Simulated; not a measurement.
# I2La2, HSE06 with spin-orbit coupling: a self-consistent calculation at fixed positions

Program: an electronic-structure code (development build), plane waves with its own PAW datasets. The cell matches entry 4343902 of the Crystallography Open Database, at 0.998 times its volume per atom.

## Input

Lengths are in Å, energies in eV and positions fractional. Keys for the starting density, mixing and convergence are left out.

```yaml
crystal:
  lattice:
    - [3.926537, 0.0, 0.0]
    - [-1.963268, 3.400483, 0.0]
    - [0.0, 0.0, 9.705417]
  atoms:
    - { symbol: I, position: [0.3333, 0.6667, 0.25] }
    - { symbol: I, position: [0.6666, 0.3333, 0.75] }
    - { symbol: La, position: [0.0, 0.0, 0.0] }
    - { symbol: La, position: [0.0, 0.0, 0.5] }
kpoints:
  mp_grid: { grid: [3, 3, 1], shift: [0, 0, 0] }
magnetization:
  noncollinear: true
  spin_orbit: true
scf:
  occupations: { method: fermi_dirac, width: 0.0653 }
hamiltonian:
  pseudopotentials: { kind: paw_fr }
  xc: hse06
basis:
  ecutwfc: 420
```

## Result

The hybrid ran on the mesh above. Its free energy and density were then corrected to a 5×5×2 mesh, by adding the change that a PBE run showed between the two meshes.

- Free energy: -27541.7121 eV per cell, -6885.4280 eV per atom (its zero depends on the PAW datasets)
- Valence electrons: 56
- k-points at the start of the run: 4
- Spin: spinor wavefunctions, with every site's spin moment under 0.01 μB

Electrons near each atom are the smooth valence density's integral over a sphere (radii in Å: I 1.40, La 1.40). The spheres may overlap, only waves up to 11 Å⁻¹ are summed, and the values aren't ionic charges.

| Atom | Electrons |
|---|---|
| I 1 | 15.18 |
| I 2 | 15.18 |
| La 3 | 8.21 |
| La 4 | 8.21 |

Long-wave Fourier components of the smooth valence density, as its integral over the cell times exp(-iG·r), in electrons:

| h k l | d, Å | Re | Im |
|---|---|---|---|
| 0 0 2 | 4.853 | -12.9 | 0.00 |
| 0 1 0 | 3.401 | -1.69 | 0.00 |
| 1 0 0 | 3.401 | -1.69 | 0.00 |
| 1 -1 0 | 3.401 | -1.69 | 0.00 |
| 0 1 1 | 3.209 | 18.4 | 0.00 |
| 0 1 -1 | 3.209 | -18.4 | 0.00 |
| 1 0 1 | 3.209 | -18.4 | -0.01 |
| 1 0 -1 | 3.209 | 18.4 | 0.01 |
| 1 -1 1 | 3.209 | 18.4 | 0.01 |
| 1 -1 -1 | 3.209 | -18.4 | -0.01 |
| 0 1 2 | 2.785 | 16.3 | 0.00 |
| 0 1 -2 | 2.785 | 16.3 | 0.00 |
| 1 0 2 | 2.785 | 16.3 | 0.00 |
| 1 0 -2 | 2.785 | 16.3 | 0.00 |

This state isn't known to be the ground state.
